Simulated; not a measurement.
# La3Os2O10, PBE: a self-consistent calculation at fixed positions

Program: an electronic-structure code (development build), plane waves with its own PAW datasets. The cell matches entry 1004047 of the Crystallography Open Database, at 1.042 times its volume per atom.

## Input

Lengths are in Å, energies in eV and positions fractional. Keys for the starting density, mixing and convergence are left out.

```yaml
crystal:
  lattice:
    - [4.010031, 4.036389, 0.0]
    - [4.010031, -4.036389, 0.0]
    - [3.069177, 0.0, -6.36023]
  atoms:
    - { symbol: La, position: [0.5, 0.5, 0.0] }
    - { symbol: La, position: [0.24319, 0.75681, 0.5] }
    - { symbol: La, position: [0.75681, 0.24319, 0.5] }
    - { symbol: Os, position: [0.13397, 0.13397, 0.82162] }
    - { symbol: Os, position: [0.86603, 0.86603, 0.17838] }
    - { symbol: O, position: [0.86059, 0.86059, 0.8941] }
    - { symbol: O, position: [0.13941, 0.13941, 0.1059] }
    - { symbol: O, position: [0.37728, 0.90258, 0.78779] }
    - { symbol: O, position: [0.09742, 0.62272, 0.21221] }
    - { symbol: O, position: [0.62272, 0.09742, 0.21221] }
    - { symbol: O, position: [0.90258, 0.37728, 0.78779] }
    - { symbol: O, position: [0.40242, 0.40242, 0.71862] }
    - { symbol: O, position: [0.59758, 0.59758, 0.28138] }
    - { symbol: O, position: [0.17857, 0.17857, 0.52311] }
    - { symbol: O, position: [0.82143, 0.82143, 0.47689] }
kpoints:
  mp_grid: { grid: [4, 4, 3], shift: [0.0, 0.0, 0.0] }
magnetization:
  spin_polarized: false
scf:
  occupations: { method: fermi_dirac }
  lower_state_search: "off"
hamiltonian:
  pseudopotentials: { kind: paw }
  xc: pbe
basis:
  ecutwfc: 420
```

## Result

- Free energy: -47203.8162 eV per cell, -3146.9211 eV per atom (its zero depends on the PAW datasets)
- Energy extrapolated to zero smearing: -47203.7224 eV per cell
- Valence electrons: 125
- k-points at the start of the run: 17
- Spin: not polarised

Electrons near each atom are the smooth valence density's integral over a sphere (radii in Å: La 1.40, Os 1.40, O 0.95). The spheres may overlap, only waves up to 11 Å⁻¹ are summed, and the values aren't ionic charges.

| Atom | Electrons |
|---|---|
| La 1 | 8.12 |
| La 2 | 8.14 |
| La 3 | 8.14 |
| Os 4 | 15.61 |
| Os 5 | 15.61 |
| O 6 | 5.67 |
| O 7 | 5.67 |
| O 8 | 5.67 |
| O 9 | 5.67 |
| O 10 | 5.67 |
| O 11 | 5.67 |
| O 12 | 5.75 |
| O 13 | 5.75 |
| O 14 | 5.69 |
| O 15 | 5.69 |

Long-wave Fourier components of the smooth valence density, as its integral over the cell times exp(-iG·r), in electrons:

| h k l | d, Å | Re | Im |
|---|---|---|---|
| 0 0 1 | 6.360 | 4.26 | 0.00 |
| 0 1 0 | 5.383 | 14.2 | 0.00 |
| 1 0 0 | 5.383 | 14.2 | 0.00 |
| 0 1 1 | 4.981 | 22.7 | 0.00 |
| 1 0 1 | 4.981 | 22.7 | 0.00 |
| 1 -1 0 | 4.036 | 27.0 | 0.00 |
| 1 1 1 | 3.967 | 21.3 | 0.00 |
| 1 1 0 | 3.611 | 5.26 | 0.00 |
| 0 1 -1 | 3.577 | -14.3 | 0.00 |
| 1 0 -1 | 3.577 | -14.3 | 0.00 |
| 1 -1 1 | 3.408 | 14.7 | 0.00 |
| 1 -1 -1 | 3.408 | 14.7 | 0.00 |
| 0 1 2 | 3.235 | -0.12 | 0.00 |
| 1 0 2 | 3.235 | -0.12 | 0.00 |

This state isn't known to be the ground state.
